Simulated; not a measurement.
# Sc2PdO4, PBE0: a self-consistent calculation at fixed positions

Program: an electronic-structure code (development build), plane waves with its own PAW datasets. The cell is a known structure type with other elements put in, at an estimated volume. It was generated, and needn't be a real material.

## Input

Lengths are in Å, energies in eV and positions fractional. Keys for the starting density, mixing and convergence are left out.

```yaml
crystal:
  lattice:
    - [0.0, 3.674533, 0.0]
    - [3.674533, 0.0, 0.0]
    - [1.837267, 1.837267, -5.717955]
  atoms:
    - { symbol: Sc, position: [0.351, 0.351, 0.298] }
    - { symbol: Sc, position: [0.649, 0.649, 0.702] }
    - { symbol: Pd, position: [0.0, 0.0, 0.0] }
    - { symbol: O, position: [0.5, 0.0, 0.0] }
    - { symbol: O, position: [0.0, 0.5, 0.0] }
    - { symbol: O, position: [0.75, 0.25, 0.5] }
    - { symbol: O, position: [0.25, 0.75, 0.5] }
kpoints:
  mp_grid: { grid: [3, 3, 2], shift: [0, 0, 0] }
magnetization:
  spin_polarized: false
scf:
  occupations: { method: fermi_dirac, width: 0.0163 }
hamiltonian:
  pseudopotentials: { kind: paw }
  xc: pbe0
basis:
  ecutwfc: 420
```

## Result

The hybrid ran on the mesh above. Its free energy and density were then corrected to a 5×5×3 mesh, by adding the change that a PBE run showed between the two meshes.

- Free energy: -13522.7304 eV per cell, -1931.8186 eV per atom (its zero depends on the PAW datasets)
- Valence electrons: 64
- k-points at the start of the run: 8
- Spin: not polarised

Electrons near each atom are the smooth valence density's integral over a sphere (radii in Å: Sc 1.40, Pd 1.40, O 0.95). The spheres may overlap, only waves up to 11 Å⁻¹ are summed, and the values aren't ionic charges.

| Atom | Electrons |
|---|---|
| Sc 1 | 9.57 |
| Sc 2 | 9.57 |
| Pd 3 | 18.77 |
| O 4 | 5.94 |
| O 5 | 5.94 |
| O 6 | 5.76 |
| O 7 | 5.76 |

Long-wave Fourier components of the smooth valence density, as its integral over the cell times exp(-iG·r), in electrons:

| h k l | d, Å | Re | Im |
|---|---|---|---|
| 0 0 1 | 5.718 | 10.1 | 0.00 |
| 0 1 0 | 3.498 | 4.59 | 0.00 |
| 1 0 0 | 3.498 | 4.59 | 0.00 |
| 0 1 1 | 3.498 | 4.59 | 0.00 |
| 1 0 1 | 3.498 | 4.59 | 0.00 |
| 0 0 2 | 2.859 | 18.7 | 0.00 |
| 0 1 -1 | 2.646 | 20.8 | 0.00 |
| 1 0 -1 | 2.646 | 20.8 | 0.00 |
| 0 1 2 | 2.646 | 20.8 | 0.00 |
| 1 0 2 | 2.646 | 20.8 | 0.00 |
| 1 1 1 | 2.598 | 4.82 | 0.00 |
| 1 -1 0 | 2.598 | 4.82 | 0.00 |
| 1 1 0 | 2.365 | 6.41 | 0.00 |
| 1 1 2 | 2.365 | 6.41 | 0.00 |

This state isn't known to be the ground state.
